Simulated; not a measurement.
# F4Be2SiRb, r2SCAN: a self-consistent calculation at fixed positions

Program: an electronic-structure code (development build), plane waves with its own PAW datasets. The cell is a crystal's, with a point defect. It was generated, and needn't be a real material.

## Input

Lengths are in Å, energies in eV and positions fractional. Keys for the starting density, mixing and convergence are left out.

```yaml
crystal:
  lattice:
    - [4.033938, 2.423154, 0.034009]
    - [4.049611, -2.386326, 0.010071]
    - [0.074237, -0.066293, -6.199608]
  atoms:
    - { symbol: F, position: [0.315611, 0.343849, 0.165604] }
    - { symbol: F, position: [0.566131, 0.927642, 0.472071] }
    - { symbol: Be, position: [0.688241, 0.60008, 0.591466] }
    - { symbol: F, position: [0.654018, 0.669289, 0.819486] }
    - { symbol: Si, position: [0.061404, 0.365602, 0.542854] }
    - { symbol: Be, position: [0.405774, 0.238024, 0.415352] }
    - { symbol: F, position: [0.492477, 0.463838, 0.536091] }
    - { symbol: Rb, position: [0.009337, 0.005999, 0.014085] }
kpoints:
  mp_grid: { grid: [4, 4, 3], shift: [0.0, 0.5, 0.0] }
magnetization:
  spin_polarized: false
scf:
  occupations: { method: fermi_dirac }
  lower_state_search: "off"
hamiltonian:
  pseudopotentials: { kind: paw }
  xc: r2scan
basis:
  ecutwfc: 500
```

## Result

- Free energy: -7339.0137 eV per cell, -917.3767 eV per atom (its zero depends on the PAW datasets)
- Energy extrapolated to zero smearing: -7338.9346 eV per cell
- Valence electrons: 45
- k-points at the start of the run: 24
- Spin: not polarised

Electrons near each atom are the smooth valence density's integral over a sphere (radii in Å: F 0.96, Be 1.31, Si 1.40, Rb 1.40). The spheres may overlap, only waves up to 11 Å⁻¹ are summed, and the values aren't ionic charges.

| Atom | Electrons |
|---|---|
| F 1 | 6.75 |
| F 2 | 6.94 |
| Be 3 | 7.27 |
| F 4 | 6.82 |
| Si 5 | 3.92 |
| Be 6 | 7.00 |
| F 7 | 6.92 |
| Rb 8 | 7.46 |

Long-wave Fourier components of the smooth valence density, as its integral over the cell times exp(-iG·r), in electrons:

| h k l | d, Å | Re | Im |
|---|---|---|---|
| 0 0 1 | 6.199 | -4.88 | 0.86 |
| 1 0 0 | 4.136 | -11.3 | 0.84 |
| 0 1 0 | 4.130 | -3.47 | -0.65 |
| 1 1 0 | 4.042 | -3.55 | -0.64 |
| 0 1 1 | 3.464 | -4.53 | -3.24 |
| 1 0 -1 | 3.457 | 21.7 | -1.39 |
| 1 0 1 | 3.424 | 3.16 | -3.91 |
| 0 1 -1 | 3.411 | 12.3 | 2.69 |
| 1 1 1 | 3.396 | 13.9 | 1.38 |
| 1 1 -1 | 3.376 | -5.16 | -2.70 |
| 0 0 2 | 3.100 | 9.95 | -2.56 |
| 0 1 2 | 2.499 | -2.65 | 3.64 |
| 1 0 -2 | 2.493 | 4.82 | 1.68 |
| 1 0 2 | 2.468 | -9.72 | 0.05 |

This state isn't known to be the ground state.
